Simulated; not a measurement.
# N2Ag2O2C2, a composed functional: a self-consistent calculation at fixed positions

Program: an electronic-structure code (development build), plane waves with its own PAW datasets. The cell is a slab in vacuum. It was generated, and needn't be a real material. It carries a charge of +2 e.

## Input

Lengths are in Å, energies in eV and positions fractional. Keys for the starting density, mixing and convergence are left out.

```yaml
crystal:
  lattice:
    - [3.485428, 0.0, 0.0]
    - [-0.215216, -6.42579, 0.0]
    - [0.0, 0.0, 15.77748]
  atoms:
    - { symbol: "N", position: [0.202919, 0.244918, 0.173086] }
    - { symbol: "N", position: [0.742494, 0.758576, 0.316248] }
    - { symbol: Ag, position: [0.983387, 0.01444, 0.242872] }
    - { symbol: Ag, position: [0.98617, 0.504735, 0.247095] }
    - { symbol: O, position: [0.454302, 0.258731, 0.029568] }
    - { symbol: O, position: [0.573735, 0.750064, 0.114141] }
    - { symbol: C, position: [0.305896, 0.248968, 0.098992] }
    - { symbol: C, position: [0.689208, 0.750245, 0.041896] }
kpoints:
  mp_grid: { grid: [5, 3, 1], shift: [0.0, 0.0, 0.0] }
magnetization:
  spin_polarized: false
scf:
  occupations: { method: fermi_dirac }
  lower_state_search: "off"
hamiltonian:
  pseudopotentials: { kind: paw }
  xc:
    exchange: { pbe: { weight: 1.0, kappa: 0.71, mu: 0.2577 } }
    correlation: pbe
total_charge: 2
basis:
  ecutwfc: 420
```

## Result

- Free energy: -17627.7517 eV per cell, -2203.4690 eV per atom (its zero depends on the PAW datasets)
- Energy extrapolated to zero smearing: -17627.6286 eV per cell
- Valence electrons: 66
- k-points at the start of the run: 8
- Spin: not polarised

Electrons near each atom are the smooth valence density's integral over a sphere (radii in Å: N 1.02, Ag 1.40, O 0.95, C 1.06). The spheres may overlap, only waves up to 11 Å⁻¹ are summed, and the values aren't ionic charges.

| Atom | Electrons |
|---|---|
| N 1 | 5.33 |
| N 2 | 4.12 |
| Ag 3 | 17.90 |
| Ag 4 | 17.73 |
| O 5 | 5.72 |
| O 6 | 5.86 |
| C 7 | 5.33 |
| C 8 | 4.13 |

Long-wave Fourier components of the smooth valence density, as the integral over the cell of the density times exp(-iG·r), in electrons:

| h k l | d, Å | Re | Im |
|---|---|---|---|
| 0 0 1 | 15.777 | 18.2 | -53.2 |
| 0 0 2 | 7.889 | -30.7 | -15.7 |
| 0 1 0 | 6.426 | 0.05 | -1.17 |
| 0 1 1 | 5.951 | 0.68 | -4.84 |
| 0 1 -1 | 5.951 | -0.40 | -4.39 |
| 0 0 3 | 5.259 | -1.20 | 21.8 |
| 0 1 2 | 4.982 | -5.07 | -2.68 |
| 0 1 -2 | 4.982 | 4.31 | -1.27 |
| 0 1 3 | 4.070 | -0.39 | 3.55 |
| 0 1 -3 | 4.070 | -2.29 | 3.46 |
| 0 0 4 | 3.944 | 25.3 | -4.49 |
| 1 0 0 | 3.483 | 17.9 | 3.29 |
| 1 0 1 | 3.402 | -4.42 | -25.8 |
| 1 0 -1 | 3.402 | -10.4 | 21.2 |

This state isn't known to be the ground state.
